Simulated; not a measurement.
# IrRb, a composed functional: a self-consistent calculation at fixed positions

Program: an electronic-structure code (development build), plane waves with its own PAW datasets. The cell is a known structure type with other elements put in, at an estimated volume. It was generated, and needn't be a real material.

## Input

Lengths are in Å, energies in eV and positions fractional. Keys for the starting density, mixing and convergence are left out.

```yaml
crystal:
  lattice:
    - [3.856231, 0.0, 0.0]
    - [0.0, 3.856231, 0.0]
    - [0.0, 0.0, 3.856231]
  atoms:
    - { symbol: Ir, position: [0.5, 0.5, 0.5] }
    - { symbol: Rb, position: [0.0, 0.0, 0.0] }
kpoints:
  mp_grid: { grid: [3, 3, 3], shift: [0, 0, 0] }
magnetization:
  spin_polarized: false
scf:
  occupations: { method: fermi_dirac }
hamiltonian:
  pseudopotentials: { kind: paw }
  xc:
    exchange: pbe
    correlation: pbe
    exx: { coeff: 0.275, omega: 0.12 }
basis:
  ecutwfc: 420
```

## Result

The hybrid ran on the mesh above. Its free energy and density were then corrected to a 5×5×5 mesh, by adding the change that a PBE run showed between the two meshes.

- Free energy: -15202.5191 eV per cell, -7601.2595 eV per atom (its zero depends on the PAW datasets)
- Valence electrons: 26
- k-points at the start of the run: 4
- Spin: not polarised

Electrons near each atom are the smooth valence density's integral over a sphere (radii in Å: Ir 1.40, Rb 1.40). The spheres may overlap, only waves up to 11 Å⁻¹ are summed, and the values aren't ionic charges.

| Atom | Electrons |
|---|---|
| Ir 1 | 15.65 |
| Rb 2 | 7.53 |

Long-wave Fourier components of the smooth valence density, as its integral over the cell times exp(-iG·r), in electrons:

| h k l | d, Å | Re | Im |
|---|---|---|---|
| 0 0 1 | 3.856 | -6.83 | 0.00 |
| 0 1 0 | 3.856 | -6.83 | 0.00 |
| 1 0 0 | 3.856 | -6.83 | 0.00 |
| 0 1 1 | 2.727 | 12.7 | 0.00 |
| 0 1 -1 | 2.727 | 12.7 | 0.00 |
| 1 0 1 | 2.727 | 12.7 | 0.00 |
| 1 0 -1 | 2.727 | 12.7 | 0.00 |
| 1 1 0 | 2.727 | 12.7 | 0.00 |
| 1 -1 0 | 2.727 | 12.7 | 0.00 |
| 1 1 1 | 2.226 | -4.53 | 0.00 |
| 1 1 -1 | 2.226 | -4.53 | 0.00 |
| 1 -1 1 | 2.226 | -4.53 | 0.00 |
| 1 -1 -1 | 2.226 | -4.53 | 0.00 |
| 0 0 2 | 1.928 | 6.94 | 0.00 |

A later search on this cell and these settings reached a state 172 meV per atom lower, so the state above isn't the ground state.
